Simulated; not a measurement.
# Ho6FeBi2, r2SCAN: a self-consistent calculation at fixed positions

Program: an electronic-structure code (development build), plane waves with its own PAW datasets. The cell is a known structure type with other elements put in, at an estimated volume. It was generated, and needn't be a real material.

## Input

Lengths are in Å, energies in eV and positions fractional. Keys for the starting density, mixing and convergence are left out.

```yaml
crystal:
  lattice:
    - [8.139332, 0.0, 0.0]
    - [-4.069666, 7.048873, 0.0]
    - [0.0, 0.0, 4.183405]
  atoms:
    - { symbol: Ho, position: [0.236, 0.0, 0.0] }
    - { symbol: Ho, position: [0.764, 0.764, 0.0] }
    - { symbol: Ho, position: [0.0, 0.236, 0.0] }
    - { symbol: Ho, position: [0.597, 0.0, 0.5] }
    - { symbol: Ho, position: [0.403, 0.403, 0.5] }
    - { symbol: Ho, position: [0.0, 0.597, 0.5] }
    - { symbol: Fe, position: [0.0, 0.0, 0.5] }
    - { symbol: Bi, position: [0.3333, 0.6667, 0.0] }
    - { symbol: Bi, position: [0.6667, 0.3333, 0.0] }
kpoints:
  mp_grid: { grid: [3, 3, 4], shift: [0.0, 0.0, 0.5] }
magnetization:
  spin_polarized: false
scf:
  occupations: { method: fermi_dirac }
  lower_state_search: standard
hamiltonian:
  pseudopotentials: { kind: paw }
  xc: r2scan
basis:
  ecutwfc: 500
```

## Result

- Free energy: -97279.3419 eV per cell, -10808.8158 eV per atom (its zero depends on the PAW datasets)
- Energy extrapolated to zero smearing: -97278.2138 eV per cell
- Valence electrons: 172
- k-points at the start of the run: 18 (the crystal's symmetry wasn't imposed)
- Spin: not polarised

Electrons near each atom are the smooth valence density's integral over a sphere (radii in Å: Ho 1.40, Fe 1.40, Bi 1.40). The spheres may overlap, only waves up to 11 Å⁻¹ are summed, and the values aren't ionic charges.

| Atom | Electrons |
|---|---|
| Ho 1 | 19.00 |
| Ho 2 | 18.99 |
| Ho 3 | 19.00 |
| Ho 4 | 18.91 |
| Ho 5 | 18.91 |
| Ho 6 | 18.91 |
| Fe 7 | 15.62 |
| Bi 8 | 13.15 |
| Bi 9 | 13.15 |

Long-wave Fourier components of the smooth valence density, as its integral over the cell times exp(-iG·r), in electrons:

| h k l | d, Å | Re | Im |
|---|---|---|---|
| 0 1 0 | 7.049 | 12.1 | 0.00 |
| 1 0 0 | 7.049 | 12.1 | 0.00 |
| 1 -1 0 | 7.049 | 12.1 | 0.00 |
| 0 0 1 | 4.183 | 7.73 | 0.00 |
| 1 1 0 | 4.070 | 0.39 | 4.31 |
| 1 -2 0 | 4.070 | 0.39 | 4.31 |
| 2 -1 0 | 4.070 | 0.39 | -4.31 |
| 0 1 1 | 3.598 | 5.30 | -0.01 |
| 0 1 -1 | 3.598 | 5.30 | -0.01 |
| 1 0 1 | 3.598 | 5.30 | -0.01 |
| 1 0 -1 | 3.598 | 5.30 | -0.01 |
| 1 -1 1 | 3.598 | 5.30 | 0.00 |
| 1 -1 -1 | 3.598 | 5.30 | 0.00 |
| 0 2 0 | 3.524 | 13.9 | 0.01 |

This state isn't known to be the ground state.
